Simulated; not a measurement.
# Ni2Na3O4, a composed functional: a self-consistent calculation at fixed positions

Program: an electronic-structure code (development build), plane waves with its own PAW datasets. The cell is a crystal's, with a point defect. It was generated, and needn't be a real material.

## Input

Lengths are in Å, energies in eV and positions fractional. Keys for the starting density, mixing and convergence are left out.

```yaml
crystal:
  lattice:
    - [2.729097, 0.029559, -0.032586]
    - [1.311405, -4.996611, 0.001125]
    - [0.095677, 0.028446, -8.078414]
  atoms:
    - { symbol: Ni, position: [0.116969, 0.769166, 0.006683] }
    - { symbol: Ni, position: [0.939665, 0.234686, 0.499723] }
    - { symbol: Na, position: [0.41483, 0.236951, 0.136686] }
    - { symbol: Na, position: [0.039603, 0.670228, 0.308048] }
    - { symbol: Na, position: [0.867957, 0.284787, 0.841362] }
    - { symbol: O, position: [0.531973, 0.03301, 0.404312] }
    - { symbol: O, position: [0.46305, 0.990818, 0.920053] }
    - { symbol: O, position: [0.25357, 0.44984, 0.577074] }
    - { symbol: O, position: [0.705079, 0.605737, 0.113561] }
kpoints:
  mp_grid: { grid: [7, 4, 3], shift: [0.5, 0.0, 0.5] }
magnetization:
  spin_polarized: false
scf:
  occupations: { method: fermi_dirac, width: 0.0237 }
  lower_state_search: "off"
hamiltonian:
  pseudopotentials: { kind: paw }
  xc: { exchange: rpw86, correlation: lyp }
total_charge: -2
basis:
  ecutwfc: 420
```

## Result

- Free energy: -18502.0931 eV per cell, -2055.7881 eV per atom (its zero depends on the PAW datasets)
- Energy extrapolated to zero smearing: -18502.0864 eV per cell
- Valence electrons: 89
- k-points at the start of the run: 43
- Spin: not polarised

Electrons near each atom are the smooth valence density's integral over a sphere (radii in Å: Ni 1.38, Na 1.40, O 0.95). The spheres may overlap, only waves up to 11 Å⁻¹ are summed, and the values aren't ionic charges.

| Atom | Electrons |
|---|---|
| Ni 1 | 19.12 |
| Ni 2 | 19.08 |
| Na 3 | 8.77 |
| Na 4 | 9.05 |
| Na 5 | 8.77 |
| O 6 | 5.77 |
| O 7 | 5.84 |
| O 8 | 5.78 |
| O 9 | 5.91 |

Long-wave Fourier components of the smooth valence density, as its integral over the cell times exp(-iG·r), in electrons:

| h k l | d, Å | Re | Im |
|---|---|---|---|
| 0 0 1 | 8.077 | 6.58 | -9.50 |
| 0 1 0 | 5.010 | 0.04 | -7.59 |
| 0 1 -1 | 4.270 | -6.52 | 23.1 |
| 0 1 1 | 4.245 | 12.2 | 26.0 |
| 0 0 2 | 4.038 | 29.1 | 2.94 |
| 0 1 -2 | 3.154 | 8.05 | -12.8 |
| 0 1 2 | 3.134 | 6.03 | 9.98 |
| 0 0 3 | 2.692 | -7.51 | -0.48 |
| 1 0 0 | 2.647 | 16.9 | -4.24 |
| 1 1 0 | 2.618 | 3.31 | 3.68 |
| 1 0 1 | 2.534 | -9.19 | -4.57 |
| 1 1 1 | 2.506 | 14.4 | 16.5 |
| 0 2 0 | 2.505 | -27.2 | -5.71 |
| 1 0 -1 | 2.497 | -4.01 | -9.60 |

This state isn't known to be the ground state.
